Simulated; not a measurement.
# Zn2AsRh2F2, r2SCAN: a self-consistent calculation at fixed positions

Program: an electronic-structure code (development build), plane waves with its own PAW datasets. The cell is a stack of two films. It was generated, and needn't be a real material.

## Input

Lengths are in Å, energies in eV and positions fractional. Keys for the starting density, mixing and convergence are left out.

```yaml
crystal:
  lattice:
    - [3.293213, -0.056749, -0.055753]
    - [-0.0515, 3.382267, 0.041487]
    - [-0.15308, 0.125524, 9.450196]
  atoms:
    - { symbol: Zn, position: [0.783553, 0.410652, 0.069122] }
    - { symbol: Zn, position: [0.331931, 0.014368, 0.19579] }
    - { symbol: As, position: [0.254528, 0.494969, 0.840805] }
    - { symbol: Rh, position: [0.739033, 0.596614, 0.524894], spin: 1.0 }
    - { symbol: Rh, position: [0.279188, 0.036609, 0.519606], spin: 1.0 }
    - { symbol: F, position: [0.235876, 0.591426, 0.363516] }
    - { symbol: F, position: [0.728202, 0.151068, 0.650392] }
kpoints:
  mp_grid: { grid: [6, 5, 2], shift: [0.5, 0.5, 0.0] }
magnetization:
  spin_polarized: true
scf:
  occupations: { method: fermi_dirac }
hamiltonian:
  pseudopotentials: { kind: paw }
  xc: r2scan
basis:
  ecutwfc: 500
```

## Result

- Free energy: -25956.8332 eV per cell, -3708.1190 eV per atom (its zero depends on the PAW datasets)
- Energy extrapolated to zero smearing: -25956.7699 eV per cell
- Valence electrons: 87
- k-points at the start of the run: 30
- Spin: collinear
- Total spin moment of the cell: about 1.5 μB

Electrons near each atom are the smooth valence density's integral over a sphere (radii in Å: Zn 1.40, As 1.40, Rh 1.40, F 0.96). The spheres may overlap, only waves up to 11 Å⁻¹ are summed, and the values aren't ionic charges. The spin moments are the program's own, from other spheres that don't overlap.

| Atom | Electrons | Spin moment, μB |
|---|---|---|
| Zn 1 | 11.22 | 0.00 |
| Zn 2 | 11.16 | 0.00 |
| As 3 | 13.65 | 0.00 |
| Rh 4 | 17.13 | 0.56 |
| Rh 5 | 17.09 | 0.56 |
| F 6 | 6.78 | 0.05 |
| F 7 | 6.89 | 0.06 |

Long-wave Fourier components of the smooth valence density, as its integral over the cell times exp(-iG·r), in electrons:

| h k l | d, Å | Re | Im |
|---|---|---|---|
| 0 0 1 | 9.444 | -18.4 | 1.28 |
| 0 0 2 | 4.722 | 17.3 | -10.2 |
| 0 1 0 | 3.380 | -9.07 | -3.42 |
| 1 0 0 | 3.291 | -5.98 | -9.45 |
| 0 1 1 | 3.208 | -7.23 | -15.6 |
| 0 1 -1 | 3.158 | -12.6 | -0.21 |
| 0 0 3 | 3.148 | -25.8 | 5.31 |
| 1 0 -1 | 3.139 | 6.72 | -1.78 |
| 1 0 1 | 3.076 | -0.84 | 1.55 |
| 0 1 2 | 2.781 | -14.4 | -13.4 |
| 1 0 -2 | 2.742 | -18.7 | 10.6 |
| 0 1 -2 | 2.717 | 3.58 | 17.4 |
| 1 0 2 | 2.659 | 22.1 | 15.8 |
| 1 -1 0 | 2.396 | -8.92 | -12.9 |

This state isn't known to be the ground state.
